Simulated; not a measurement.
# Hf2Te2Ge2, PBE: a self-consistent calculation at fixed positions

Program: an electronic-structure code (development build), plane waves with its own PAW datasets. The cell is a slab in vacuum. It was generated, and needn't be a real material.

## Input

Lengths are in Å, energies in eV and positions fractional. Keys for the starting density, mixing and convergence are left out.

```yaml
crystal:
  lattice:
    - [3.887844, 0.0, 0.0]
    - [-0.004233, -9.382577, 0.0]
    - [0.0, 0.0, 13.988875]
  atoms:
    - { symbol: Hf, position: [0.573278, 0.196118, 0.024803] }
    - { symbol: Hf, position: [0.026333, 0.755996, 0.022243] }
    - { symbol: Te, position: [0.480941, 0.521656, 0.13404] }
    - { symbol: Te, position: [0.924609, 0.251576, 0.181701] }
    - { symbol: Ge, position: [0.950473, 0.861872, 0.213062] }
    - { symbol: Ge, position: [0.497186, 0.910563, 0.09578] }
kpoints:
  mp_grid: { grid: [5, 2, 1], shift: [0.5, 0.0, 0.0] }
magnetization:
  spin_polarized: false
scf:
  occupations: { method: fermi_dirac }
  lower_state_search: "off"
hamiltonian:
  pseudopotentials: { kind: paw }
  xc: pbe
basis:
  ecutwfc: 420
```

## Result

- Free energy: -53988.0416 eV per cell, -8998.0069 eV per atom (its zero depends on the PAW datasets)
- Energy extrapolated to zero smearing: -53987.9344 eV per cell
- Valence electrons: 112
- k-points at the start of the run: 6
- Spin: not polarised

Electrons near each atom are the smooth valence density's integral over a sphere (radii in Å: Hf 1.40, Te 1.40, Ge 1.40). The spheres may overlap, only waves up to 11 Å⁻¹ are summed, and the values aren't ionic charges.

| Atom | Electrons |
|---|---|
| Hf 1 | 23.71 |
| Hf 2 | 23.82 |
| Te 3 | 13.97 |
| Te 4 | 14.11 |
| Ge 5 | 12.67 |
| Ge 6 | 13.16 |

Long-wave Fourier components of the smooth valence density, as the integral over the cell of the density times exp(-iG·r), in electrons:

| h k l | d, Å | Re | Im |
|---|---|---|---|
| 0 0 1 | 13.989 | 81.4 | -54.4 |
| 0 1 0 | 9.383 | 14.1 | 5.69 |
| 0 1 1 | 7.792 | 12.0 | -0.23 |
| 0 1 -1 | 7.792 | 8.49 | 9.62 |
| 0 0 2 | 6.994 | 27.6 | -56.8 |
| 0 1 2 | 5.608 | 8.05 | 1.50 |
| 0 1 -2 | 5.608 | 4.46 | 6.54 |
| 0 2 0 | 4.691 | -35.2 | 7.27 |
| 0 0 3 | 4.663 | 6.31 | -25.1 |
| 0 2 1 | 4.448 | -17.6 | 4.62 |
| 0 2 -1 | 4.448 | -43.2 | -9.16 |
| 0 1 3 | 4.176 | 12.9 | 4.22 |
| 0 1 -3 | 4.176 | 6.35 | 5.11 |
| 0 2 2 | 3.896 | -16.7 | -11.6 |

This state isn't known to be the ground state.
